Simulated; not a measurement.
# Ag4As8Ce4, PBE: a self-consistent calculation at fixed positions

Program: an electronic-structure code (development build), plane waves with its own PAW datasets. The cell is strained, with displaced atoms. It was generated, and needn't be a real material.

## Input

Lengths are in Å, energies in eV and positions fractional. Keys for the starting density, mixing and convergence are left out.

```yaml
crystal:
  lattice:
    - [7.99595, -0.015884, -0.000338]
    - [-0.007942, 4.007901, -0.014953]
    - [-0.000436, -0.0386, 10.308626]
  atoms:
    - { symbol: Ag, position: [0.388777, 0.273666, 0.007312] }
    - { symbol: Ag, position: [0.861486, 0.29606, 0.001788] }
    - { symbol: Ag, position: [0.113749, 0.720399, 0.005278] }
    - { symbol: Ag, position: [0.608165, 0.749668, 0.00751] }
    - { symbol: As, position: [0.121497, 0.257336, 0.166225] }
    - { symbol: As, position: [0.644938, 0.267502, 0.183026] }
    - { symbol: As, position: [0.391038, 0.767121, 0.807601] }
    - { symbol: As, position: [0.897735, 0.754689, 0.814182] }
    - { symbol: Ce, position: [0.103684, 0.249013, 0.720336] }
    - { symbol: Ce, position: [0.601456, 0.256609, 0.731453] }
    - { symbol: Ce, position: [0.394941, 0.766252, 0.26838] }
    - { symbol: Ce, position: [0.869893, 0.777213, 0.266691] }
    - { symbol: As, position: [0.384938, 0.256975, 0.499439] }
    - { symbol: As, position: [0.871924, 0.21076, 0.477603] }
    - { symbol: As, position: [0.146051, 0.738826, 0.49277] }
    - { symbol: As, position: [0.629291, 0.743215, 0.500854] }
kpoints:
  mp_grid: { grid: [3, 5, 2], shift: [0.5, 0.0, 0.0] }
magnetization:
  spin_polarized: false
scf:
  occupations: { method: fermi_dirac }
  lower_state_search: "off"
hamiltonian:
  pseudopotentials: { kind: paw }
  xc: pbe
basis:
  ecutwfc: 420
```

## Result

- Free energy: -95524.5089 eV per cell, -5970.2818 eV per atom (its zero depends on the PAW datasets)
- Energy extrapolated to zero smearing: -95524.1423 eV per cell
- Valence electrons: 244
- k-points at the start of the run: 16
- Spin: not polarised

Electrons near each atom are the smooth valence density's integral over a sphere (radii in Å: Ag 1.40, As 1.40, Ce 1.40). The spheres may overlap, only waves up to 11 Å⁻¹ are summed, and the values aren't ionic charges.

| Atom | Electrons |
|---|---|
| Ag 1 | 18.22 |
| Ag 2 | 18.26 |
| Ag 3 | 18.25 |
| Ag 4 | 18.26 |
| As 5 | 14.23 |
| As 6 | 14.36 |
| As 7 | 14.23 |
| As 8 | 14.24 |
| Ce 9 | 9.41 |
| Ce 10 | 9.44 |
| Ce 11 | 9.38 |
| Ce 12 | 9.46 |
| As 13 | 14.04 |
| As 14 | 14.02 |
| As 15 | 13.98 |
| As 16 | 14.03 |

Long-wave Fourier components of the smooth valence density, as its integral over the cell times exp(-iG·r), in electrons:

| h k l | d, Å | Re | Im |
|---|---|---|---|
| 0 0 1 | 10.308 | 33.7 | -4.17 |
| 1 0 0 | 7.996 | -3.73 | 3.55 |
| 1 0 -1 | 6.318 | -2.70 | 2.93 |
| 1 0 1 | 6.318 | 5.17 | 1.06 |
| 0 0 2 | 5.154 | 50.0 | -4.07 |
| 1 0 -2 | 4.332 | 0.65 | -3.37 |
| 1 0 2 | 4.332 | -4.97 | 0.46 |
| 0 1 0 | 4.008 | -6.85 | 0.78 |
| 2 0 0 | 3.998 | 11.0 | 0.38 |
| 0 1 -1 | 3.745 | 7.27 | -2.29 |
| 2 0 -1 | 3.728 | 23.9 | -11.2 |
| 2 0 1 | 3.727 | -7.48 | 7.83 |
| 0 1 1 | 3.726 | -28.0 | -0.24 |
| 1 -1 0 | 3.589 | -4.07 | 1.65 |

This state isn't known to be the ground state.
